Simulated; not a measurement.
# Nb2, PBE: a self-consistent calculation at fixed positions

Program: an electronic-structure code (development build), plane waves with its own PAW datasets. The cell is a known structure type with other elements put in, then strained and with its atoms displaced. It was generated, and needn't be a real material.

## Input

Lengths are in Å, energies in eV and positions fractional. Keys for the starting density, mixing and convergence are left out.

```yaml
crystal:
  lattice:
    - [1.433494, 2.541255, -0.061372]
    - [-1.501881, 2.580738, -0.000111]
    - [-0.09617, -0.055724, 4.895907]
  atoms:
    - { symbol: Nb, position: [0.312631, 0.356912, 0.244788] }
    - { symbol: Nb, position: [0.705676, 0.630296, 0.758613] }
kpoints:
  mp_grid: { grid: [7, 7, 4], shift: [0.0, 0.0, 0.5] }
magnetization:
  spin_polarized: false
scf:
  occupations: { method: fermi_dirac }
  lower_state_search: "off"
hamiltonian:
  pseudopotentials: { kind: paw }
  xc: pbe
basis:
  ecutwfc: 420
```

## Result

- Free energy: -9103.9479 eV per cell, -4551.9740 eV per atom (its zero depends on the PAW datasets)
- Energy extrapolated to zero smearing: -9103.9002 eV per cell
- Valence electrons: 26
- k-points at the start of the run: 98
- Spin: not polarised

Electrons near each atom are the smooth valence density's integral over a sphere (radii in Å: Nb 1.40). The spheres may overlap, only waves up to 11 Å⁻¹ are summed, and the values aren't ionic charges.

| Atom | Electrons |
|---|---|
| Nb 1 | 11.47 |
| Nb 2 | 11.47 |

Long-wave Fourier components of the smooth valence density, as its integral over the cell times exp(-iG·r), in electrons:

| h k l | d, Å | Re | Im |
|---|---|---|---|
| 0 0 1 | 4.892 | 0.88 | -0.01 |
| 0 1 0 | 2.575 | -7.34 | -0.29 |
| 1 1 0 | 2.560 | -5.57 | 0.10 |
| 1 0 0 | 2.515 | -3.58 | 0.21 |
| 0 0 2 | 2.446 | -10.3 | 0.22 |
| 0 1 1 | 2.302 | -7.41 | -0.22 |
| 1 1 -1 | 2.291 | -8.32 | 0.06 |
| 1 0 -1 | 2.281 | 8.61 | -0.40 |
| 0 1 -1 | 2.257 | 6.62 | 0.34 |
| 1 1 1 | 2.246 | 7.63 | -0.21 |
| 1 0 1 | 2.195 | -8.30 | 0.57 |
| 1 0 -2 | 1.796 | 2.45 | -0.09 |
| 0 1 2 | 1.795 | 3.50 | 0.07 |
| 1 1 -2 | 1.790 | 2.53 | 0.01 |

This state isn't known to be the ground state.
